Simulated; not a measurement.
# CaF6Pd, PBE +U: a self-consistent calculation at fixed positions

Program: an electronic-structure code (development build), plane waves with its own PAW datasets. The cell matches entry 1537399 of the Crystallography Open Database, at 0.976 times its volume per atom.

## Input

Lengths are in Å, energies in eV and positions fractional. Keys for the starting density, mixing and convergence are left out.

```yaml
crystal:
  lattice:
    - [2.574185, -4.458618, 0.0]
    - [-2.574185, 1.486203, 4.824321]
    - [-2.574185, -4.458618, 0.0]
  atoms:
    - { symbol: Ca, position: [0.0, 0.5, 0.5] }
    - { symbol: F, position: [0.154, 0.79, 0.751] }
    - { symbol: F, position: [0.541, 0.79, 0.095] }
    - { symbol: F, position: [0.885, 0.79, 0.364] }
    - { symbol: F, position: [0.846, 0.21, 0.249] }
    - { symbol: F, position: [0.459, 0.21, 0.905] }
    - { symbol: F, position: [0.115, 0.21, 0.636] }
    - { symbol: Pd, position: [0.0, 0.0, 0.0], spin: 1.0 }
kpoints:
  mp_grid: { grid: [5, 4, 4], shift: [0.0, 0.0, 0.5] }
magnetization:
  spin_polarized: true
scf:
  occupations: { method: fermi_dirac, width: 0.0641 }
hamiltonian:
  pseudopotentials: { kind: paw }
  xc: pbe
  hubbard:
    sites: [{ species: Pd, l: d, u_eff: 2.71 }]
    projectors: all-electron-ortho-atomic
basis:
  ecutwfc: 420
```

## Result

- Free energy: -13639.7319 eV per cell, -1704.9665 eV per atom (its zero depends on the PAW datasets)
- Energy extrapolated to zero smearing: -13639.7319 eV per cell
- Valence electrons: 70
- k-points at the start of the run: 40
- Spin: collinear, with every site's spin moment under 0.01 μB

Electrons near each atom are the smooth valence density's integral over a sphere (radii in Å: Ca 1.40, F 0.96, Pd 1.40). The spheres may overlap, only waves up to 11 Å⁻¹ are summed, and the values aren't ionic charges.

| Atom | Electrons |
|---|---|
| Ca 1 | 8.69 |
| F 2 | 6.73 |
| F 3 | 6.73 |
| F 4 | 6.73 |
| F 5 | 6.73 |
| F 6 | 6.73 |
| F 7 | 6.73 |
| Pd 8 | 18.48 |

Eigenvalues of the Hubbard occupation matrices (spin up; spin down):

- Pd 8 4d: 0.48 0.48 0.98 0.98 0.98; 0.48 0.48 0.98 0.98 0.98

Long-wave Fourier components of the smooth valence density, as its integral over the cell times exp(-iG·r), in electrons:

| h k l | d, Å | Re | Im |
|---|---|---|---|
| 0 1 0 | 4.824 | 16.7 | 0.00 |
| 1 0 1 | 4.261 | 8.96 | 0.00 |
| 1 -1 0 | 4.261 | 8.96 | 0.00 |
| 0 0 1 | 4.261 | 8.96 | 0.00 |
| 1 0 0 | 3.796 | 23.9 | 0.00 |
| 1 -1 1 | 3.796 | 23.9 | 0.00 |
| 0 1 1 | 3.796 | 23.9 | 0.00 |
| 0 1 -1 | 2.809 | 13.2 | 0.00 |
| 1 1 1 | 2.809 | 13.2 | 0.00 |
| 1 -2 0 | 2.809 | 13.2 | 0.00 |
| 2 -1 1 | 2.574 | 0.66 | 0.00 |
| 1 0 2 | 2.574 | 0.66 | 0.00 |
| 1 -1 -1 | 2.574 | 0.66 | 0.00 |
| 0 2 1 | 2.428 | 4.64 | 0.00 |

This state isn't known to be the ground state.
